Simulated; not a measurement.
# EuHg2, a composed functional: a self-consistent calculation at fixed positions

Program: an electronic-structure code (development build), plane waves with its own PAW datasets. The cell matches entry 1524568 of the Crystallography Open Database, at 0.978 times its volume per atom.

## Input

Lengths are in Å, energies in eV and positions fractional. Keys for the starting density, mixing and convergence are left out.

```yaml
crystal:
  lattice:
    - [4.932948, 0.0, 0.0]
    - [-2.466474, 4.272062, 0.0]
    - [0.0, 0.0, 3.677378]
  atoms:
    - { symbol: Eu, position: [0.0, 0.0, 0.0] }
    - { symbol: Hg, position: [0.3333, 0.6667, 0.5] }
    - { symbol: Hg, position: [0.6666, 0.3333, 0.5] }
kpoints:
  mp_grid: { grid: [4, 4, 5], shift: [0, 0, 0] }
magnetization:
  spin_polarized: false
scf:
  occupations: { method: cold, width: 0.0628 }
hamiltonian:
  pseudopotentials: { kind: paw }
  xc:
    exchange: pbe
    correlation: pbe
    exx: { coeff: 0.117, omega: 0.203 }
basis:
  ecutwfc: 420
```

## Result

- Free energy: -36390.9448 eV per cell, -12130.3149 eV per atom (its zero depends on the PAW datasets)
- Energy extrapolated to zero smearing: -36390.9435 eV per cell
- Valence electrons: 57
- k-points at the start of the run: 21
- Spin: not polarised

Electrons near each atom are the smooth valence density's integral over a sphere (radii in Å: Eu 1.40, Hg 1.40). The spheres may overlap, only waves up to 11 Å⁻¹ are summed, and the values aren't ionic charges.

| Atom | Electrons |
|---|---|
| Eu 1 | 14.60 |
| Hg 2 | 18.67 |
| Hg 3 | 18.67 |

Long-wave Fourier components of the smooth valence density, as its integral over the cell times exp(-iG·r), in electrons:

| h k l | d, Å | Re | Im |
|---|---|---|---|
| 0 1 0 | 4.272 | -3.39 | 0.00 |
| 1 0 0 | 4.272 | -3.40 | 0.00 |
| 1 -1 0 | 4.272 | -3.40 | 0.00 |
| 0 0 1 | 3.677 | -17.8 | 0.00 |
| 0 1 1 | 2.787 | 20.6 | 0.00 |
| 0 1 -1 | 2.787 | 20.6 | 0.00 |
| 1 0 1 | 2.787 | 20.6 | 0.00 |
| 1 0 -1 | 2.787 | 20.6 | 0.00 |
| 1 -1 1 | 2.787 | 20.6 | 0.00 |
| 1 -1 -1 | 2.787 | 20.6 | 0.00 |
| 1 1 0 | 2.466 | 28.3 | 0.01 |
| 1 -2 0 | 2.466 | 28.3 | 0.01 |
| 2 -1 0 | 2.466 | 28.3 | 0.01 |
| 0 2 0 | 2.136 | -1.99 | 0.00 |

This state isn't known to be the ground state.
